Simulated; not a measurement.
# Ca, PBE: a self-consistent calculation at fixed positions

Program: an electronic-structure code (development build), plane waves with its own PAW datasets. The system is an isolated atom, molecule or cluster in a periodic box.

## Input

Lengths are in Å, energies in eV and positions fractional. Keys for the starting density, mixing and convergence are left out.

```yaml
crystal:
  lattice:
    - [9.610649, 0.0, 0.0]
    - [0.0, 9.289179, 0.0]
    - [0.0, 0.0, 9.83157]
  atoms:
    - { symbol: Ca, position: [0.685636, 0.82478, 0.767014] }
kpoints:
  mp_grid: { grid: [1, 1, 1], shift: [0.0, 0.0, 0.0] }
magnetization:
  spin_polarized: false
scf:
  occupations: { method: fermi_dirac }
  lower_state_search: "off"
hamiltonian:
  pseudopotentials: { kind: paw }
  xc: pbe
basis:
  ecutwfc: 420
```

## Result

- Free energy: -1815.0111 eV per cell, -1815.0111 eV per atom (its zero depends on the PAW datasets)
- Energy extrapolated to zero smearing: -1815.0106 eV per cell
- Valence electrons: 10
- k-points at the start of the run: 1
- Spin: not polarised

Electrons near each atom are the smooth valence density's integral over a sphere (radii in Å: Ca 1.40). The spheres may overlap, only waves up to 11 Å⁻¹ are summed, and the values aren't ionic charges.

| Atom | Electrons |
|---|---|
| Ca 1 | 8.20 |

Long-wave Fourier components of the smooth valence density, as its integral over the cell times exp(-iG·r), in electrons:

| h k l | d, Å | Re | Im |
|---|---|---|---|
| 0 0 1 | 9.832 | 0.97 | 9.07 |
| 1 0 0 | 9.611 | -3.57 | 8.35 |
| 0 1 0 | 9.289 | 4.08 | 8.04 |
| 1 0 1 | 6.872 | -8.04 | -2.46 |
| 1 0 -1 | 6.872 | 7.33 | 4.11 |
| 0 1 1 | 6.752 | -7.00 | 4.56 |
| 0 1 -1 | 6.752 | 7.81 | -2.97 |
| 1 1 0 | 6.679 | -8.31 | 0.55 |
| 1 -1 0 | 6.679 | 5.34 | 6.39 |
| 1 1 1 | 5.525 | -1.34 | -7.68 |
| 1 1 -1 | 5.525 | -0.32 | 7.79 |
| 1 -1 1 | 5.525 | -5.41 | 5.61 |
| 1 -1 -1 | 5.525 | 6.48 | -4.33 |
| 0 0 2 | 4.916 | -7.26 | 1.58 |

This state isn't known to be the ground state.
